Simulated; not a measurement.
# Cu2Tm2Ge2, r2SCAN: a self-consistent calculation at fixed positions

Program: an electronic-structure code (development build), plane waves with its own PAW datasets. The cell is a known structure type with other elements put in, at an estimated volume. It was generated, and needn't be a real material.

## Input

Lengths are in Å, energies in eV and positions fractional. Keys for the starting density, mixing and convergence are left out.

```yaml
crystal:
  lattice:
    - [2.136389, 3.70033, 0.0]
    - [-2.136389, 3.70033, 0.0]
    - [0.0, 0.0, 7.13786]
  atoms:
    - { symbol: Cu, position: [0.3333, 0.3334, 0.7119] }
    - { symbol: Cu, position: [0.6666, 0.6667, 0.2119] }
    - { symbol: Tm, position: [0.0, 0.0, 0.0] }
    - { symbol: Tm, position: [0.0, 0.0, 0.5] }
    - { symbol: Ge, position: [0.3333, 0.3334, 0.2752] }
    - { symbol: Ge, position: [0.6666, 0.6667, 0.7752] }
kpoints:
  mp_grid: { grid: [5, 5, 3], shift: [0.0, 0.0, 0.5] }
magnetization:
  spin_polarized: false
scf:
  occupations: { method: methfessel_paxton, width: 0.0164 }
hamiltonian:
  pseudopotentials: { kind: paw }
  xc: r2scan
basis:
  ecutwfc: 500
```

## Result

- Free energy: -47715.5083 eV per cell, -7952.5847 eV per atom (its zero depends on the PAW datasets)
- Energy extrapolated to zero smearing: -47715.5082 eV per cell
- Valence electrons: 112
- k-points at the start of the run: 38 (the crystal's symmetry wasn't imposed)
- Spin: not polarised

Electrons near each atom are the smooth valence density's integral over a sphere (radii in Å: Cu 1.40, Tm 1.40, Ge 1.40). The spheres may overlap, only waves up to 11 Å⁻¹ are summed, and the values aren't ionic charges.

| Atom | Electrons |
|---|---|
| Cu 1 | 18.71 |
| Cu 2 | 18.71 |
| Tm 3 | 20.86 |
| Tm 4 | 20.86 |
| Ge 5 | 13.19 |
| Ge 6 | 13.19 |

Long-wave Fourier components of the smooth valence density, as the integral over the cell of the density times exp(-iG·r), in electrons:

| h k l | d, Å | Re | Im |
|---|---|---|---|
| 0 1 0 | 3.700 | 8.35 | 0.01 |
| 1 0 0 | 3.700 | 8.35 | -0.01 |
| 1 1 0 | 3.700 | 8.36 | 0.00 |
| 0 0 2 | 3.569 | -13.5 | -7.77 |
| 0 1 1 | 3.285 | 8.05 | 9.06 |
| 0 1 -1 | 3.285 | -8.04 | 9.06 |
| 1 0 1 | 3.285 | 8.04 | 9.06 |
| 1 0 -1 | 3.285 | -8.05 | 9.06 |
| 1 1 1 | 3.285 | -8.04 | -9.06 |
| 1 1 -1 | 3.285 | 8.04 | -9.06 |
| 0 1 2 | 2.569 | 48.9 | 3.45 |
| 0 1 -2 | 2.569 | 48.9 | -3.46 |
| 1 0 2 | 2.569 | 48.9 | 3.46 |
| 1 0 -2 | 2.569 | 48.9 | -3.45 |

This state isn't known to be the ground state. Spin polarisation was switched off, and a magnetic state may lie much lower.
